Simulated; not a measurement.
# Ge4P4Cu2Si2Dy2, r2SCAN: a self-consistent calculation at fixed positions

Program: an electronic-structure code (development build), plane waves with its own PAW datasets. The cell is a stack of two films. It was generated, and needn't be a real material.

## Input

Lengths are in Å, energies in eV and positions fractional. Keys for the starting density, mixing and convergence are left out.

```yaml
crystal:
  lattice:
    - [6.873571, -0.002777, 0.001783]
    - [0.001503, -3.720268, 0.001113]
    - [0.002634, -0.003039, 10.160918]
  atoms:
    - { symbol: Ge, position: [0.370581, 0.103074, 0.278349] }
    - { symbol: Ge, position: [0.017887, 0.588678, 0.278895] }
    - { symbol: Ge, position: [0.839293, 0.604042, 0.045065] }
    - { symbol: Ge, position: [0.514019, 0.079529, 0.04086] }
    - { symbol: P, position: [0.80498, 0.097491, 0.373254] }
    - { symbol: P, position: [0.561908, 0.577688, 0.180175] }
    - { symbol: P, position: [0.306131, 0.583244, 0.423428] }
    - { symbol: P, position: [0.066252, 0.084904, 0.141407] }
    - { symbol: Cu, position: [0.851434, 0.896873, 0.876515] }
    - { symbol: Cu, position: [0.337102, 0.870421, 0.585236] }
    - { symbol: Si, position: [0.327856, 0.856207, 0.872351] }
    - { symbol: Si, position: [0.829115, 0.857609, 0.59531] }
    - { symbol: Dy, position: [0.580527, 0.396591, 0.738499] }
    - { symbol: Dy, position: [0.082739, 0.378754, 0.737056] }
kpoints:
  mp_grid: { grid: [3, 5, 2], shift: [0.0, 0.0, 0.0] }
magnetization:
  spin_polarized: false
scf:
  occupations: { method: fermi_dirac }
  lower_state_search: standard
hamiltonian:
  pseudopotentials: { kind: paw }
  xc: r2scan
basis:
  ecutwfc: 500
```

## Result

- Free energy: -56009.8731 eV per cell, -4000.7052 eV per atom (its zero depends on the PAW datasets)
- Energy extrapolated to zero smearing: -56009.5321 eV per cell
- Valence electrons: 162
- k-points at the start of the run: 16
- Spin: not polarised

Electrons near each atom are the smooth valence density's integral over a sphere (radii in Å: Ge 1.40, P 1.39, Cu 1.40, Si 1.40, Dy 1.40). The spheres may overlap, only waves up to 11 Å⁻¹ are summed, and the values aren't ionic charges.

| Atom | Electrons |
|---|---|
| Ge 1 | 13.21 |
| Ge 2 | 13.21 |
| Ge 3 | 13.38 |
| Ge 4 | 13.21 |
| P 5 | 4.35 |
| P 6 | 4.76 |
| P 7 | 5.00 |
| P 8 | 4.68 |
| Cu 9 | 18.88 |
| Cu 10 | 18.80 |
| Si 11 | 3.36 |
| Si 12 | 3.18 |
| Dy 13 | 17.92 |
| Dy 14 | 17.93 |

Long-wave Fourier components of the smooth valence density, as its integral over the cell times exp(-iG·r), in electrons:

| h k l | d, Å | Re | Im |
|---|---|---|---|
| 0 0 1 | 10.161 | 12.5 | 18.2 |
| 1 0 0 | 6.874 | -0.82 | 0.03 |
| 1 0 1 | 5.695 | 0.13 | 32.4 |
| 1 0 -1 | 5.692 | 15.3 | 32.3 |
| 0 0 2 | 5.080 | -26.1 | -6.31 |
| 1 0 2 | 4.087 | -24.5 | 28.1 |
| 1 0 -2 | 4.085 | 3.30 | -8.21 |
| 0 1 0 | 3.720 | 3.94 | 5.62 |
| 0 1 1 | 3.494 | 6.48 | -6.15 |
| 0 1 -1 | 3.493 | -0.31 | 4.50 |
| 2 0 0 | 3.437 | 15.9 | 22.6 |
| 0 0 3 | 3.387 | 17.5 | 0.68 |
| 1 1 0 | 3.273 | -25.8 | 5.15 |
| 1 -1 0 | 3.271 | -14.0 | -22.2 |

This state isn't known to be the ground state.
